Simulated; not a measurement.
# PbO3ZrYRh3B, PBEsol: a self-consistent calculation at fixed positions

Program: an electronic-structure code (development build), plane waves with its own PAW datasets. The cell is a stack of two films. It was generated, and needn't be a real material.

## Input

Lengths are in Å, energies in eV and positions fractional. Keys for the starting density, mixing and convergence are left out.

```yaml
crystal:
  lattice:
    - [4.17394, 0.177735, 0.067377]
    - [-0.180214, -4.246011, -0.019026]
    - [0.143872, 0.040542, 9.176923]
  atoms:
    - { symbol: Pb, position: [0.205373, 0.798218, 0.343734] }
    - { symbol: O, position: [0.240373, 0.280345, 0.119757] }
    - { symbol: O, position: [0.715534, 0.767821, 0.114214] }
    - { symbol: O, position: [0.733974, 0.267397, 0.344657] }
    - { symbol: Zr, position: [0.732919, 0.255628, 0.109019] }
    - { symbol: "Y", position: [0.218362, 0.442547, 0.585875] }
    - { symbol: Rh, position: [0.709733, 0.929763, 0.598506] }
    - { symbol: Rh, position: [0.72189, 0.437926, 0.816705] }
    - { symbol: Rh, position: [0.208467, 0.946654, 0.823948] }
    - { symbol: B, position: [0.7409, 0.934749, 0.823655] }
kpoints:
  mp_grid: { grid: [4, 4, 2], shift: [0.0, 0.5, 0.0] }
magnetization:
  spin_polarized: false
scf:
  occupations: { method: fermi_dirac }
  lower_state_search: "off"
hamiltonian:
  pseudopotentials: { kind: paw }
  xc: pbesol
basis:
  ecutwfc: 420
```

## Result

- Free energy: -40531.9778 eV per cell, -4053.1978 eV per atom (its zero depends on the PAW datasets)
- Energy extrapolated to zero smearing: -40531.8977 eV per cell
- Valence electrons: 109
- k-points at the start of the run: 16
- Spin: not polarised

Electrons near each atom are the smooth valence density's integral over a sphere (radii in Å: Pb 1.40, O 0.95, Zr 1.40, Y 1.40, Rh 1.40, B 1.15). The spheres may overlap, only waves up to 11 Å⁻¹ are summed, and the values aren't ionic charges.

| Atom | Electrons |
|---|---|
| Pb 1 | 11.87 |
| O 2 | 5.62 |
| O 3 | 5.60 |
| O 4 | 5.47 |
| Zr 5 | 10.24 |
| Y 6 | 8.99 |
| Rh 7 | 16.29 |
| Rh 8 | 16.37 |
| Rh 9 | 16.31 |
| B 10 | 3.23 |

Long-wave Fourier components of the smooth valence density, as its integral over the cell times exp(-iG·r), in electrons:

| h k l | d, Å | Re | Im |
|---|---|---|---|
| 0 0 1 | 9.173 | 0.10 | 15.8 |
| 0 0 2 | 4.587 | -13.9 | -1.44 |
| 0 1 0 | 4.234 | 8.97 | -0.40 |
| 1 0 0 | 4.161 | -0.40 | 11.6 |
| 0 1 -1 | 3.855 | -0.84 | -13.5 |
| 1 0 1 | 3.835 | -4.86 | 2.79 |
| 0 1 1 | 3.835 | -7.89 | -6.30 |
| 1 0 -1 | 3.746 | 4.10 | 4.58 |
| 1 0 2 | 3.131 | 11.4 | 7.21 |
| 0 1 -2 | 3.122 | 5.83 | 0.09 |
| 1 -1 0 | 3.102 | -7.77 | -7.63 |
| 0 1 2 | 3.101 | -6.00 | -1.94 |
| 0 0 3 | 3.058 | -15.3 | -4.88 |
| 1 0 -2 | 3.035 | -14.4 | -3.44 |

This state isn't known to be the ground state.
